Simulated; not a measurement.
# B5Lu5Bi, a composed functional: a self-consistent calculation at fixed positions

Program: an electronic-structure code (development build), plane waves with its own PAW datasets. The cell is a known structure type with other elements put in, at an estimated volume. It was generated, and needn't be a real material.

## Input

Lengths are in Å, energies in eV and positions fractional. Keys for the starting density, mixing and convergence are left out.

```yaml
crystal:
  lattice:
    - [0.0, 4.678404, 0.0]
    - [5.619048, -2.339202, 0.0]
    - [2.235596, 0.0, -6.316613]
  atoms:
    - { symbol: B, position: [0.501, 0.002, 0.929] }
    - { symbol: B, position: [0.833, 0.666, 0.307] }
    - { symbol: Lu, position: [0.287, 0.574, 0.337] }
    - { symbol: Bi, position: [0.0, 0.0, 0.0] }
    - { symbol: Lu, position: [0.717, 0.434, 0.655] }
    - { symbol: B, position: [0.154, 0.308, 0.664] }
    - { symbol: Lu, position: [0.989, 0.978, 0.457] }
    - { symbol: Lu, position: [0.67, 0.34, 0.148] }
    - { symbol: B, position: [0.849, 0.698, 0.809] }
    - { symbol: B, position: [0.139, 0.278, 0.162] }
    - { symbol: Lu, position: [0.293, 0.586, 0.862] }
kpoints:
  mp_grid: { grid: [4, 4, 3], shift: [0.0, 0.0, 0.0] }
magnetization:
  spin_polarized: false
scf:
  occupations: { method: fermi_dirac }
  lower_state_search: "off"
hamiltonian:
  pseudopotentials: { kind: paw }
  xc: { exchange: r2scan, correlation: pbesol }
basis:
  ecutwfc: 500
```

## Result

- Free energy: -86979.7662 eV per cell, -7907.2515 eV per atom (its zero depends on the PAW datasets)
- Energy extrapolated to zero smearing: -86979.6629 eV per cell
- Valence electrons: 155
- k-points at the start of the run: 17
- Spin: not polarised

Electrons near each atom are the smooth valence density's integral over a sphere (radii in Å: B 1.15, Lu 1.40, Bi 1.40). The spheres may overlap, only waves up to 11 Å⁻¹ are summed, and the values aren't ionic charges.

| Atom | Electrons |
|---|---|
| B 1 | 2.70 |
| B 2 | 3.19 |
| Lu 3 | 23.38 |
| Bi 4 | 13.25 |
| Lu 5 | 23.56 |
| B 6 | 3.01 |
| Lu 7 | 23.36 |
| Lu 8 | 23.30 |
| B 9 | 3.12 |
| B 10 | 3.51 |
| Lu 11 | 23.49 |

Long-wave Fourier components of the smooth valence density, as its integral over the cell times exp(-iG·r), in electrons:

| h k l | d, Å | Re | Im |
|---|---|---|---|
| 0 0 1 | 6.317 | -3.11 | -6.37 |
| 0 1 0 | 5.297 | -37.4 | -3.52 |
| 0 1 1 | 4.953 | -11.2 | -15.9 |
| 1 0 0 | 4.280 | 9.73 | -0.10 |
| 1 -1 0 | 4.280 | 9.73 | 0.10 |
| 1 0 1 | 3.788 | -18.6 | -6.25 |
| 1 -1 -1 | 3.788 | -18.6 | 6.25 |
| 0 1 -1 | 3.521 | 1.47 | 2.22 |
| 1 0 -1 | 3.340 | -11.2 | -1.92 |
| 1 -1 1 | 3.340 | -11.2 | 1.92 |
| 0 1 2 | 3.227 | 1.02 | 8.32 |
| 0 0 2 | 3.158 | -2.22 | 9.26 |
| 1 1 1 | 2.874 | 10.1 | -5.84 |
| 1 -2 -1 | 2.874 | 10.1 | 5.84 |

This state isn't known to be the ground state.
